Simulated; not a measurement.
# Y2B2O6, revPBE: a self-consistent calculation at fixed positions

Program: an electronic-structure code (development build), plane waves with its own PAW datasets. The cell is a known structure type with other elements put in, at an estimated volume. It was generated, and needn't be a real material.

## Input

Lengths are in Å, energies in eV and positions fractional. Keys for the starting density, mixing and convergence are left out.

```yaml
crystal:
  lattice:
    - [4.863588, 0.0, 0.0]
    - [-2.431794, 4.211997, 0.0]
    - [-2.431794, 1.403999, 4.992015]
  atoms:
    - { symbol: "Y", position: [0.0, 0.0, 0.0] }
    - { symbol: "Y", position: [0.5, 0.5, 0.5] }
    - { symbol: B, position: [0.25, 0.75, 0.75] }
    - { symbol: B, position: [0.75, 0.25, 0.25] }
    - { symbol: O, position: [0.94096, 0.75, 0.75] }
    - { symbol: O, position: [0.25, 0.44096, 0.75] }
    - { symbol: O, position: [0.55904, 0.05904, 0.75] }
    - { symbol: O, position: [0.05904, 0.25, 0.25] }
    - { symbol: O, position: [0.75, 0.55904, 0.25] }
    - { symbol: O, position: [0.44096, 0.94096, 0.25] }
kpoints:
  mp_grid: { grid: [5, 5, 4], shift: [0.5, 0.5, 0.0] }
magnetization:
  spin_polarized: false
scf:
  occupations: { method: fermi_dirac, width: 0.0325 }
  lower_state_search: "off"
hamiltonian:
  pseudopotentials: { kind: paw }
  xc: revpbe
basis:
  ecutwfc: 420
```

## Result

- Free energy: -11443.7816 eV per cell, -1144.3782 eV per atom (its zero depends on the PAW datasets)
- Energy extrapolated to zero smearing: -11443.7816 eV per cell
- Valence electrons: 64
- k-points at the start of the run: 33
- Spin: not polarised

Electrons near each atom are the smooth valence density's integral over a sphere (radii in Å: Y 1.40, B 1.15, O 0.95). The spheres may overlap, only waves up to 11 Å⁻¹ are summed, and the values aren't ionic charges.

| Atom | Electrons |
|---|---|
| Y 1 | 9.64 |
| Y 2 | 9.64 |
| B 3 | 3.96 |
| B 4 | 3.96 |
| O 5 | 5.90 |
| O 6 | 5.90 |
| O 7 | 5.90 |
| O 8 | 5.90 |
| O 9 | 5.90 |
| O 10 | 5.90 |

Long-wave Fourier components of the smooth valence density, as the integral over the cell of the density times exp(-iG·r), in electrons:

| h k l | d, Å | Re | Im |
|---|---|---|---|
| 1 0 -1 | 3.671 | 7.24 | 0.00 |
| 1 -1 0 | 3.671 | 7.24 | 0.00 |
| 0 1 1 | 3.671 | 7.24 | 0.00 |
| 1 0 1 | 2.798 | 14.3 | 0.00 |
| 1 -1 -2 | 2.798 | 14.3 | 0.00 |
| 0 1 -1 | 2.798 | 14.3 | 0.00 |
| 0 0 2 | 2.496 | -16.9 | 0.00 |
| 2 -1 -1 | 2.432 | -1.70 | 0.00 |
| 1 1 0 | 2.432 | -1.70 | 0.00 |
| 1 -2 -1 | 2.432 | -1.70 | 0.00 |
| 2 -1 0 | 2.186 | 17.6 | 0.00 |
| 2 -1 -2 | 2.186 | -17.6 | 0.00 |
| 1 1 1 | 2.186 | -17.6 | 0.00 |
| 1 1 -1 | 2.186 | 17.6 | 0.00 |

This state isn't known to be the ground state.
